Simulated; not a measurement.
# PrBaTe2, r2SCAN: a self-consistent calculation at fixed positions

Program: an electronic-structure code (development build), plane waves with its own PAW datasets. The cell is a known structure type with other elements put in, then strained and with its atoms displaced. It was generated, and needn't be a real material.

## Input

Lengths are in Å, energies in eV and positions fractional. Keys for the starting density, mixing and convergence are left out.

```yaml
crystal:
  lattice:
    - [4.620745, -0.051391, 0.003693]
    - [-2.354879, 4.100748, 0.003559]
    - [0.036204, -2.705657, 7.870376]
  atoms:
    - { symbol: Pr, position: [0.012266, 0.018299, 0.046561] }
    - { symbol: Ba, position: [0.435462, 0.935544, 0.469736] }
    - { symbol: Te, position: [0.239755, 0.439659, 0.745331] }
    - { symbol: Te, position: [0.755394, 0.458553, 0.217891] }
kpoints:
  mp_grid: { grid: [5, 5, 3], shift: [0.5, 0.5, 0.0] }
magnetization:
  spin_polarized: false
scf:
  occupations: { method: fermi_dirac, width: 0.0559 }
  lower_state_search: standard
hamiltonian:
  pseudopotentials: { kind: paw }
  xc: r2scan
basis:
  ecutwfc: 500
```

## Result

- Free energy: -26907.7232 eV per cell, -6726.9308 eV per atom (its zero depends on the PAW datasets)
- Energy extrapolated to zero smearing: -26907.6389 eV per cell
- Valence electrons: 55
- k-points at the start of the run: 38
- Spin: not polarised

Electrons near each atom are the smooth valence density's integral over a sphere (radii in Å: Pr 1.40, Ba 1.40, Te 1.40). The spheres may overlap, only waves up to 11 Å⁻¹ are summed, and the values aren't ionic charges.

| Atom | Electrons |
|---|---|
| Pr 1 | 10.40 |
| Ba 2 | 7.40 |
| Te 3 | 14.17 |
| Te 4 | 14.38 |

Long-wave Fourier components of the smooth valence density, as its integral over the cell times exp(-iG·r), in electrons:

| h k l | d, Å | Re | Im |
|---|---|---|---|
| 0 0 1 | 7.874 | 5.11 | -4.41 |
| 0 1 -1 | 4.013 | -0.82 | -0.39 |
| 1 -1 0 | 3.999 | 2.74 | 0.26 |
| 0 0 2 | 3.937 | -11.2 | -7.63 |
| 1 0 0 | 3.928 | 4.02 | -2.62 |
| 0 1 0 | 3.855 | -9.67 | -6.08 |
| 1 -1 1 | 3.837 | -10.2 | 3.34 |
| 1 0 -1 | 3.770 | -10.3 | 4.84 |
| 0 1 -2 | 3.349 | 29.9 | 4.82 |
| 1 -1 -1 | 3.344 | 28.9 | -7.07 |
| 1 0 1 | 3.305 | 29.4 | 2.59 |
| 0 1 1 | 3.090 | 1.93 | -4.55 |
| 1 -1 2 | 3.078 | -1.82 | -4.08 |
| 1 0 -2 | 3.040 | -2.60 | 3.57 |

This state isn't known to be the ground state.
